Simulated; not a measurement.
# Ba2Hg2Ge2Se8, r2SCAN: a self-consistent calculation at fixed positions

Program: an electronic-structure code (development build), plane waves with its own PAW datasets. The cell is strained, with displaced atoms. It was generated, and needn't be a real material.

## Input

Lengths are in Å, energies in eV and positions fractional. Keys for the starting density, mixing and convergence are left out.

```yaml
crystal:
  lattice:
    - [-11.346683, 0.084319, -0.065564]
    - [0.060798, -5.429526, 3.313852]
    - [-0.021858, 5.417917, 3.294692]
  atoms:
    - { symbol: Ba, position: [0.991126, 0.020591, 0.987032] }
    - { symbol: Ba, position: [0.492042, 0.98263, 0.986577] }
    - { symbol: Hg, position: [0.765487, 0.594295, 0.277868] }
    - { symbol: Hg, position: [0.249911, 0.283293, 0.638653] }
    - { symbol: Ge, position: [0.713562, 0.306725, 0.720592] }
    - { symbol: Ge, position: [0.251572, 0.694217, 0.29058] }
    - { symbol: Se, position: [0.418739, 0.917217, 0.450752] }
    - { symbol: Se, position: [0.614397, 0.51843, 0.939989] }
    - { symbol: Se, position: [0.078347, 0.945119, 0.45984] }
    - { symbol: Se, position: [0.929832, 0.483209, 0.93255] }
    - { symbol: Se, position: [0.748339, 0.874354, 0.676943] }
    - { symbol: Se, position: [0.261227, 0.674617, 0.885016] }
    - { symbol: Se, position: [0.744604, 0.163514, 0.260812] }
    - { symbol: Se, position: [0.26352, 0.301615, 0.191855] }
kpoints:
  mp_grid: { grid: [2, 3, 3], shift: [0.5, 0.0, 0.5] }
magnetization:
  spin_polarized: false
scf:
  occupations: { method: cold, width: 0.0164 }
  lower_state_search: "off"
hamiltonian:
  pseudopotentials: { kind: paw }
  xc: r2scan
basis:
  ecutwfc: 500
```

## Result

- Free energy: -92023.3641 eV per cell, -6573.0974 eV per atom (its zero depends on the PAW datasets)
- Energy extrapolated to zero smearing: -92023.3641 eV per cell
- Valence electrons: 216
- k-points at the start of the run: 9
- Spin: not polarised

Electrons near each atom are the smooth valence density's integral over a sphere (radii in Å: Ba 1.40, Hg 1.40, Ge 1.40, Se 1.40). The spheres may overlap, only waves up to 11 Å⁻¹ are summed, and the values aren't ionic charges.

| Atom | Electrons |
|---|---|
| Ba 1 | 7.34 |
| Ba 2 | 7.38 |
| Hg 3 | 18.74 |
| Hg 4 | 18.70 |
| Ge 5 | 13.73 |
| Ge 6 | 13.09 |
| Se 7 | 15.12 |
| Se 8 | 15.85 |
| Se 9 | 15.02 |
| Se 10 | 14.98 |
| Se 11 | 15.16 |
| Se 12 | 15.31 |
| Se 13 | 15.01 |
| Se 14 | 15.12 |

Long-wave Fourier components of the smooth valence density, as its integral over the cell times exp(-iG·r), in electrons:

| h k l | d, Å | Re | Im |
|---|---|---|---|
| 1 0 0 | 11.345 | -1.85 | 1.62 |
| 2 0 0 | 5.673 | -73.7 | 0.09 |
| 0 1 0 | 5.652 | -8.66 | 1.78 |
| 0 0 1 | 5.635 | 1.83 | -4.52 |
| 0 1 -1 | 5.423 | -47.4 | 2.25 |
| 1 -1 0 | 5.095 | -3.90 | -7.43 |
| 1 0 -1 | 5.051 | 6.27 | 14.3 |
| 1 0 1 | 5.042 | -4.87 | 11.6 |
| 1 1 0 | 5.023 | 1.79 | -11.6 |
| 1 -1 1 | 4.922 | -20.1 | 8.77 |
| 1 1 -1 | 4.865 | 13.8 | 0.49 |
| 2 -1 0 | 4.040 | 35.7 | -12.7 |
| 2 0 -1 | 4.002 | 6.23 | -8.78 |
| 2 0 1 | 3.994 | 24.7 | 10.6 |

This state isn't known to be the ground state.
